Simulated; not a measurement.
# Ba2Sb2Li2, PBE: a self-consistent calculation at fixed positions

Program: an electronic-structure code (development build), plane waves with its own PAW datasets. The cell is a crystal's, with a point defect. It was generated, and needn't be a real material.

## Input

Lengths are in Å, energies in eV and positions fractional. Keys for the starting density, mixing and convergence are left out.

```yaml
crystal:
  lattice:
    - [4.863398, 0.008213, 0.011029]
    - [-2.424586, 4.233434, -0.040459]
    - [0.020297, -0.074256, 8.713827]
  atoms:
    - { symbol: Ba, position: [0.024531, 0.966517, 0.984043] }
    - { symbol: Sb, position: [0.031374, 0.993, 0.510461] }
    - { symbol: Ba, position: [0.691176, 0.341726, 0.265489] }
    - { symbol: Sb, position: [0.335587, 0.616452, 0.731901] }
    - { symbol: Li, position: [0.348382, 0.672189, 0.236302] }
    - { symbol: Li, position: [0.672484, 0.312723, 0.741707] }
kpoints:
  mp_grid: { grid: [4, 4, 2], shift: [0.5, 0.0, 0.5] }
magnetization:
  spin_polarized: false
scf:
  occupations: { method: cold, width: 0.0223 }
  lower_state_search: "off"
hamiltonian:
  pseudopotentials: { kind: paw }
  xc: pbe
basis:
  ecutwfc: 420
```

## Result

- Free energy: -25277.5832 eV per cell, -4212.9305 eV per atom (its zero depends on the PAW datasets)
- Energy extrapolated to zero smearing: -25277.5831 eV per cell
- Valence electrons: 56
- k-points at the start of the run: 16
- Spin: not polarised

Electrons near each atom are the smooth valence density's integral over a sphere (radii in Å: Ba 1.40, Sb 1.40, Li 1.40). The spheres may overlap, only waves up to 11 Å⁻¹ are summed, and the values aren't ionic charges.

| Atom | Electrons |
|---|---|
| Ba 1 | 7.40 |
| Sb 2 | 12.99 |
| Ba 3 | 7.47 |
| Sb 4 | 13.06 |
| Li 5 | 2.70 |
| Li 6 | 2.67 |

Long-wave Fourier components of the smooth valence density, as the integral over the cell of the density times exp(-iG·r), in electrons:

| h k l | d, Å | Re | Im |
|---|---|---|---|
| 0 0 1 | 8.713 | -7.70 | 7.14 |
| 0 0 2 | 4.356 | -4.25 | -2.24 |
| 0 1 0 | 4.237 | 3.38 | 4.53 |
| 1 0 0 | 4.224 | 6.38 | -7.49 |
| 1 -1 0 | 4.212 | 8.27 | 2.29 |
| 0 1 -1 | 3.836 | 2.73 | 4.44 |
| 1 -1 1 | 3.811 | -15.7 | 1.81 |
| 1 0 -1 | 3.808 | -15.0 | 3.91 |
| 1 0 1 | 3.795 | 5.29 | -0.73 |
| 0 1 1 | 3.785 | -12.2 | -3.48 |
| 1 -1 -1 | 3.774 | 5.11 | -1.09 |
| 0 1 -2 | 3.063 | 20.2 | -2.53 |
| 1 -1 2 | 3.047 | 20.2 | -9.41 |
| 1 0 -2 | 3.039 | 22.2 | 1.13 |

This state isn't known to be the ground state.
